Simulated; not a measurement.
# Pd3YbB, r2SCAN: a self-consistent calculation at fixed positions

Program: an electronic-structure code (development build), plane waves with its own PAW datasets. The cell is strained, with displaced atoms. It was generated, and needn't be a real material.

## Input

Lengths are in Å, energies in eV and positions fractional. Keys for the starting density, mixing and convergence are left out.

```yaml
crystal:
  lattice:
    - [4.022, 0.024255, -0.044529]
    - [0.024255, 4.26044, 0.014027]
    - [-0.044529, 0.014027, 4.063151]
  atoms:
    - { symbol: Pd, position: [0.997785, 0.497234, 0.528915] }
    - { symbol: Pd, position: [0.505204, 0.001829, 0.505943] }
    - { symbol: Pd, position: [0.496008, 0.508318, 0.999709] }
    - { symbol: Yb, position: [0.962603, 0.009613, 0.992277] }
    - { symbol: B, position: [0.516721, 0.520815, 0.505868] }
kpoints:
  mp_grid: { grid: [5, 4, 5], shift: [0.5, 0.0, 0.5] }
magnetization:
  spin_polarized: false
scf:
  occupations: { method: fermi_dirac, width: 0.0239 }
  lower_state_search: standard
hamiltonian:
  pseudopotentials: { kind: paw }
  xc: r2scan
basis:
  ecutwfc: 500
```

## Result

- Free energy: -34921.8144 eV per cell, -6984.3629 eV per atom (its zero depends on the PAW datasets)
- Energy extrapolated to zero smearing: -34921.8098 eV per cell
- Valence electrons: 81
- k-points at the start of the run: 51
- Spin: not polarised

Electrons near each atom are the smooth valence density's integral over a sphere (radii in Å: Pd 1.40, Yb 1.40, B 1.15). The spheres may overlap, only waves up to 11 Å⁻¹ are summed, and the values aren't ionic charges.

| Atom | Electrons |
|---|---|
| Pd 1 | 17.81 |
| Pd 2 | 17.69 |
| Pd 3 | 17.77 |
| Yb 4 | 22.27 |
| B 5 | 3.57 |

Long-wave Fourier components of the smooth valence density, as its integral over the cell times exp(-iG·r), in electrons:

| h k l | d, Å | Re | Im |
|---|---|---|---|
| 0 1 0 | 4.260 | 3.06 | -0.57 |
| 0 0 1 | 4.062 | 3.31 | 4.11 |
| 1 0 0 | 4.021 | 2.59 | 4.96 |
| 0 1 1 | 2.950 | 5.92 | -1.16 |
| 1 1 0 | 2.942 | 5.79 | 2.33 |
| 0 1 -1 | 2.930 | 5.74 | 0.68 |
| 1 -1 0 | 2.907 | 5.31 | 5.91 |
| 1 0 -1 | 2.890 | 6.00 | 0.47 |
| 1 0 1 | 2.827 | 5.49 | 5.03 |
| 1 1 -1 | 2.396 | 41.0 | 3.61 |
| 1 -1 -1 | 2.388 | 40.6 | 5.88 |
| 1 1 1 | 2.370 | 40.4 | 0.97 |
| 1 -1 1 | 2.341 | 39.4 | 3.17 |
| 0 2 0 | 2.130 | 37.4 | -2.44 |

This state isn't known to be the ground state.
